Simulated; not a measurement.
# Ru4N2, PBE: a self-consistent calculation at fixed positions

Program: an electronic-structure code (development build), plane waves with its own PAW datasets. The cell is a known structure type with other elements put in, then strained and with its atoms displaced. It was generated, and needn't be a real material.

## Input

Lengths are in Å, energies in eV and positions fractional. Keys for the starting density, mixing and convergence are left out.

```yaml
crystal:
  lattice:
    - [3.032922, 0.022808, -0.00346]
    - [0.036813, 4.854688, 0.008724]
    - [-0.005268, 0.008229, 4.611493]
  atoms:
    - { symbol: Ru, position: [0.003193, 0.320625, 0.243995] }
    - { symbol: Ru, position: [0.50893, 0.181535, 0.750397] }
    - { symbol: Ru, position: [0.987285, 0.672058, 0.748839] }
    - { symbol: Ru, position: [0.49305, 0.826249, 0.240029] }
    - { symbol: "N", position: [0.993167, 0.000529, 0.003735] }
    - { symbol: "N", position: [0.495717, 0.512343, 0.510442] }
kpoints:
  mp_grid: { grid: [6, 4, 4], shift: [0.0, 0.0, 0.5] }
magnetization:
  spin_polarized: false
scf:
  occupations: { method: fermi_dirac }
  lower_state_search: "off"
hamiltonian:
  pseudopotentials: { kind: paw }
  xc: pbe
basis:
  ecutwfc: 420
```

## Result

- Free energy: -24279.8962 eV per cell, -4046.6494 eV per atom (its zero depends on the PAW datasets)
- Energy extrapolated to zero smearing: -24279.8032 eV per cell
- Valence electrons: 74
- k-points at the start of the run: 48
- Spin: not polarised

Electrons near each atom are the smooth valence density's integral over a sphere (radii in Å: Ru 1.40, N 1.02). The spheres may overlap, only waves up to 11 Å⁻¹ are summed, and the values aren't ionic charges.

| Atom | Electrons |
|---|---|
| Ru 1 | 15.52 |
| Ru 2 | 15.55 |
| Ru 3 | 15.62 |
| Ru 4 | 15.60 |
| N 5 | 5.24 |
| N 6 | 5.20 |

Long-wave Fourier components of the smooth valence density, as its integral over the cell times exp(-iG·r), in electrons:

| h k l | d, Å | Re | Im |
|---|---|---|---|
| 0 1 0 | 4.854 | -0.27 | -0.24 |
| 0 0 1 | 4.612 | 1.23 | 0.21 |
| 0 1 1 | 3.349 | 7.13 | -1.38 |
| 0 1 -1 | 3.337 | 6.95 | 1.07 |
| 1 0 0 | 3.033 | -0.02 | 0.76 |
| 1 1 0 | 2.590 | -8.90 | -0.27 |
| 1 -1 0 | 2.555 | -8.79 | 0.24 |
| 1 0 -1 | 2.537 | 6.96 | 0.44 |
| 1 0 1 | 2.531 | 3.72 | -0.11 |
| 0 2 0 | 2.427 | -13.2 | -0.40 |
| 0 0 2 | 2.306 | -23.5 | -2.00 |
| 1 1 -1 | 2.258 | 24.6 | -0.29 |
| 1 1 1 | 2.258 | -25.1 | -0.59 |
| 1 -1 -1 | 2.238 | -24.9 | 0.11 |

This state isn't known to be the ground state.
